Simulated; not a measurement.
# LuF3K, PBE: a self-consistent calculation at fixed positions

Program: an electronic-structure code (development build), plane waves with its own PAW datasets. The cell is a known structure type with other elements put in, at an estimated volume. It was generated, and needn't be a real material.

## Input

Lengths are in Å, energies in eV and positions fractional. Keys for the starting density, mixing and convergence are left out.

```yaml
crystal:
  lattice:
    - [4.280162, 0.0, 0.0]
    - [0.0, 4.280162, 0.0]
    - [0.0, 0.0, 4.280162]
  atoms:
    - { symbol: Lu, position: [0.5, 0.5, 0.5] }
    - { symbol: F, position: [0.5, 0.5, 0.0] }
    - { symbol: F, position: [0.0, 0.5, 0.5] }
    - { symbol: F, position: [0.5, 0.0, 0.5] }
    - { symbol: K, position: [0.0, 0.0, 0.0] }
kpoints:
  mp_grid: { grid: [4, 4, 4], shift: [0.5, 0.5, 0.5] }
magnetization:
  spin_polarized: false
scf:
  occupations: { method: gaussian, width: 0.253 }
  lower_state_search: "off"
hamiltonian:
  pseudopotentials: { kind: paw }
  xc: pbe
basis:
  ecutwfc: 420
```

## Result

- Free energy: -18701.1973 eV per cell, -3740.2395 eV per atom (its zero depends on the PAW datasets)
- Energy extrapolated to zero smearing: -18701.1463 eV per cell
- Valence electrons: 55
- k-points at the start of the run: 4
- Spin: not polarised

Electrons near each atom are the smooth valence density's integral over a sphere (radii in Å: Lu 1.40, F 0.96, K 1.40). The spheres may overlap, only waves up to 11 Å⁻¹ are summed, and the values aren't ionic charges.

| Atom | Electrons |
|---|---|
| Lu 1 | 23.24 |
| F 2 | 6.76 |
| F 3 | 6.76 |
| F 4 | 6.76 |
| K 5 | 7.90 |

Long-wave Fourier components of the smooth valence density, as its integral over the cell times exp(-iG·r), in electrons:

| h k l | d, Å | Re | Im |
|---|---|---|---|
| 0 0 1 | 4.280 | -19.9 | 0.00 |
| 0 1 0 | 4.280 | -19.9 | 0.00 |
| 1 0 0 | 4.280 | -19.9 | 0.00 |
| 0 1 1 | 3.026 | 16.8 | 0.00 |
| 0 1 -1 | 3.026 | 16.8 | 0.00 |
| 1 0 1 | 3.026 | 16.8 | 0.00 |
| 1 0 -1 | 3.026 | 16.8 | 0.00 |
| 1 1 0 | 3.026 | 16.8 | 0.00 |
| 1 -1 0 | 3.026 | 16.8 | 0.00 |
| 1 1 1 | 2.471 | 3.44 | 0.00 |
| 1 1 -1 | 2.471 | 3.44 | 0.00 |
| 1 -1 1 | 2.471 | 3.44 | 0.00 |
| 1 -1 -1 | 2.471 | 3.44 | 0.00 |
| 0 0 2 | 2.140 | 29.7 | 0.00 |

This state isn't known to be the ground state.
